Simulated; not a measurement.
# C2H4Cl2F2, PBE: a self-consistent calculation at fixed positions

Program: an electronic-structure code (development build), plane waves with its own PAW datasets. The cell is strained, with displaced atoms. It was generated, and needn't be a real material.

## Input

Lengths are in Å, energies in eV and positions fractional. Keys for the starting density, mixing and convergence are left out.

```yaml
crystal:
  lattice:
    - [7.063758, -0.047212, -0.184328]
    - [-0.028935, 4.017989, -0.058091]
    - [-1.76706, -0.055854, 4.957235]
  atoms:
    - { symbol: C, position: [0.192629, 0.853927, 0.331841] }
    - { symbol: C, position: [0.816344, 0.341016, 0.649628] }
    - { symbol: H, position: [0.148942, 0.627384, 0.293952] }
    - { symbol: H, position: [0.841962, 0.135618, 0.705346] }
    - { symbol: H, position: [0.263779, 0.904323, 0.570064] }
    - { symbol: H, position: [0.740171, 0.382681, 0.432539] }
    - { symbol: Cl, position: [0.369356, 0.015972, 0.179428] }
    - { symbol: Cl, position: [0.632908, 0.488275, 0.852014] }
    - { symbol: F, position: [0.005565, 0.041463, 0.264514] }
    - { symbol: F, position: [0.974733, 0.54664, 0.728459] }
kpoints:
  mp_grid: { grid: [3, 5, 4], shift: [0.5, 0.0, 0.5] }
magnetization:
  spin_polarized: false
scf:
  occupations: { method: fermi_dirac }
  lower_state_search: "off"
hamiltonian:
  pseudopotentials: { kind: paw }
  xc: pbe
basis:
  ecutwfc: 420
```

## Result

- Free energy: -4339.2923 eV per cell, -433.9292 eV per atom (its zero depends on the PAW datasets)
- Energy extrapolated to zero smearing: -4339.2923 eV per cell
- Valence electrons: 40
- k-points at the start of the run: 30
- Spin: not polarised

Electrons near each atom are the smooth valence density's integral over a sphere (radii in Å: C 1.06, H 0.66, Cl 1.28, F 0.96). The spheres may overlap, only waves up to 11 Å⁻¹ are summed, and the values aren't ionic charges.

| Atom | Electrons |
|---|---|
| C 1 | 4.47 |
| C 2 | 4.96 |
| H 3 | 1.08 |
| H 4 | 1.20 |
| H 5 | 0.77 |
| H 6 | 0.88 |
| Cl 7 | 6.26 |
| Cl 8 | 6.15 |
| F 9 | 6.74 |
| F 10 | 6.87 |

Long-wave Fourier components of the smooth valence density, as its integral over the cell times exp(-iG·r), in electrons:

| h k l | d, Å | Re | Im |
|---|---|---|---|
| 1 0 0 | 6.590 | 8.45 | 0.86 |
| 0 0 1 | 4.908 | -1.22 | -0.75 |
| 1 0 -1 | 4.865 | 6.84 | 0.14 |
| 0 1 0 | 4.016 | 0.27 | -0.86 |
| 1 -1 0 | 3.465 | -5.12 | -10.5 |
| 1 1 0 | 3.395 | 5.18 | -9.30 |
| 1 0 1 | 3.394 | -15.6 | 0.37 |
| 2 0 -1 | 3.352 | 0.96 | -1.00 |
| 2 0 0 | 3.295 | 4.96 | 1.58 |
| 0 1 -1 | 3.153 | -1.13 | 17.6 |
| 1 1 -1 | 3.115 | -1.27 | 6.07 |
| 1 -1 -1 | 3.080 | 2.12 | 5.90 |
| 0 1 1 | 3.066 | 0.27 | -17.3 |
| 1 -1 1 | 2.634 | 4.42 | -7.01 |

This state isn't known to be the ground state.
